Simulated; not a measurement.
# PbAs2O6, ωPBEh: a self-consistent calculation at fixed positions

Program: an electronic-structure code (development build), plane waves with its own PAW datasets. The cell is a known structure type with other elements put in, at an estimated volume. It was generated, and needn't be a real material.

## Input

Lengths are in Å, energies in eV and positions fractional. Keys for the starting density, mixing and convergence are left out.

```yaml
crystal:
  lattice:
    - [4.982707, 0.0, 0.0]
    - [-2.491354, 4.315153, 0.0]
    - [0.0, 0.0, 5.02307]
  atoms:
    - { symbol: Pb, position: [0.0, 0.0, 0.0] }
    - { symbol: As, position: [0.3333, 0.6667, 0.5] }
    - { symbol: As, position: [0.6667, 0.3333, 0.5] }
    - { symbol: O, position: [0.6243, 0.0, 0.2913] }
    - { symbol: O, position: [0.0, 0.6243, 0.2913] }
    - { symbol: O, position: [0.3757, 0.3757, 0.2913] }
    - { symbol: O, position: [0.0, 0.3757, 0.7087] }
    - { symbol: O, position: [0.3757, 0.0, 0.7087] }
    - { symbol: O, position: [0.6243, 0.6243, 0.7087] }
kpoints:
  mp_grid: { grid: [3, 3, 2], shift: [0, 0, 0] }
magnetization:
  spin_polarized: false
scf:
  occupations: { method: gaussian, width: 0.2144 }
hamiltonian:
  pseudopotentials: { kind: paw }
  xc: wpbeh
basis:
  ecutwfc: 420
```

## Result

The hybrid ran on the mesh above. Its free energy and density were then corrected to a 4×4×4 mesh, by adding the change that a PBE run showed between the two meshes.

- Free energy: -25012.1619 eV per cell, -2779.1291 eV per atom (its zero depends on the PAW datasets)
- Valence electrons: 80
- k-points at the start of the run: 8
- Spin: not polarised

Electrons near each atom are the smooth valence density's integral over a sphere (radii in Å: Pb 1.40, As 1.40, O 0.95). The spheres may overlap, only waves up to 11 Å⁻¹ are summed, and the values aren't ionic charges.

| Atom | Electrons |
|---|---|
| Pb 1 | 11.96 |
| As 2 | 15.59 |
| As 3 | 15.59 |
| O 4 | 5.77 |
| O 5 | 5.77 |
| O 6 | 5.77 |
| O 7 | 5.77 |
| O 8 | 5.77 |
| O 9 | 5.77 |

Long-wave Fourier components of the smooth valence density, as its integral over the cell times exp(-iG·r), in electrons:

| h k l | d, Å | Re | Im |
|---|---|---|---|
| 0 0 1 | 5.023 | -22.4 | 0.00 |
| 1 0 0 | 4.315 | -6.19 | 0.00 |
| 0 1 0 | 4.315 | -6.19 | 0.00 |
| 1 -1 0 | 4.315 | -6.21 | 0.00 |
| 1 0 1 | 3.273 | 19.3 | 0.00 |
| 1 0 -1 | 3.273 | 19.3 | 0.00 |
| 0 1 1 | 3.273 | 19.3 | 0.00 |
| 0 1 -1 | 3.273 | 19.3 | 0.00 |
| 1 -1 1 | 3.273 | 19.4 | 0.00 |
| 1 -1 -1 | 3.273 | 19.4 | 0.00 |
| 0 0 2 | 2.511 | 3.23 | 0.00 |
| 1 1 0 | 2.491 | 12.3 | 0.00 |
| 2 -1 0 | 2.491 | 12.3 | 0.00 |
| 1 -2 0 | 2.491 | 12.3 | 0.00 |

This state isn't known to be the ground state.
